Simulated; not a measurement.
# Pd4Al4Ca4, PBE: a self-consistent calculation at fixed positions

Program: an electronic-structure code (development build), plane waves with its own PAW datasets. The cell is a known structure type with other elements put in, then strained and with its atoms displaced. It was generated, and needn't be a real material.

## Input

Lengths are in Å, energies in eV and positions fractional. Keys for the starting density, mixing and convergence are left out.

```yaml
crystal:
  lattice:
    - [6.998031, 0.104327, 0.180817]
    - [0.062457, 4.271131, -0.139268]
    - [0.195859, -0.251984, 7.381895]
  atoms:
    - { symbol: Pd, position: [0.828138, 0.249371, 0.393019] }
    - { symbol: Pd, position: [0.690555, 0.754916, 0.900281] }
    - { symbol: Pd, position: [0.270175, 0.218772, 0.109989] }
    - { symbol: Pd, position: [0.196543, 0.707953, 0.628011] }
    - { symbol: Al, position: [0.153442, 0.247571, 0.426822] }
    - { symbol: Al, position: [0.335283, 0.764606, 0.950845] }
    - { symbol: Al, position: [0.625961, 0.220977, 0.066354] }
    - { symbol: Al, position: [0.857978, 0.752177, 0.564919] }
    - { symbol: Ca, position: [0.46449, 0.756337, 0.325283] }
    - { symbol: Ca, position: [0.98637, 0.266636, 0.839773] }
    - { symbol: Ca, position: [0.950384, 0.780807, 0.171611] }
    - { symbol: Ca, position: [0.522422, 0.232102, 0.67174] }
kpoints:
  mp_grid: { grid: [3, 4, 3], shift: [0.5, 0.0, 0.0] }
magnetization:
  spin_polarized: false
scf:
  occupations: { method: fermi_dirac }
  lower_state_search: "off"
hamiltonian:
  pseudopotentials: { kind: paw }
  xc: pbe
basis:
  ecutwfc: 420
```

## Result

- Free energy: -37315.2542 eV per cell, -3109.6045 eV per atom (its zero depends on the PAW datasets)
- Energy extrapolated to zero smearing: -37315.1474 eV per cell
- Valence electrons: 124
- k-points at the start of the run: 19
- Spin: not polarised

Electrons near each atom are the smooth valence density's integral over a sphere (radii in Å: Pd 1.40, Al 1.40, Ca 1.40). The spheres may overlap, only waves up to 11 Å⁻¹ are summed, and the values aren't ionic charges.

| Atom | Electrons |
|---|---|
| Pd 1 | 17.59 |
| Pd 2 | 17.59 |
| Pd 3 | 17.63 |
| Pd 4 | 17.49 |
| Al 5 | 2.51 |
| Al 6 | 2.50 |
| Al 7 | 2.43 |
| Al 8 | 2.37 |
| Ca 9 | 8.61 |
| Ca 10 | 8.63 |
| Ca 11 | 8.73 |
| Ca 12 | 8.58 |

Long-wave Fourier components of the smooth valence density, as its integral over the cell times exp(-iG·r), in electrons:

| h k l | d, Å | Re | Im |
|---|---|---|---|
| 0 0 1 | 7.362 | 2.57 | 0.03 |
| 1 0 0 | 6.988 | 4.96 | 0.25 |
| 1 0 1 | 5.210 | -4.75 | -1.89 |
| 1 0 -1 | 4.937 | -3.81 | 3.50 |
| 0 1 0 | 4.262 | 1.74 | -0.26 |
| 0 1 -1 | 3.802 | 17.8 | 7.40 |
| 1 1 0 | 3.692 | -2.80 | -3.75 |
| 0 0 2 | 3.681 | -1.98 | -0.54 |
| 1 -1 0 | 3.588 | -1.60 | 6.84 |
| 0 1 1 | 3.585 | -7.70 | -3.35 |
| 2 0 0 | 3.494 | -17.4 | 2.86 |
| 1 1 -1 | 3.341 | -27.0 | -6.26 |
| 1 -1 1 | 3.339 | 35.5 | -8.93 |
| 1 0 2 | 3.332 | -41.1 | 3.08 |

This state isn't known to be the ground state.
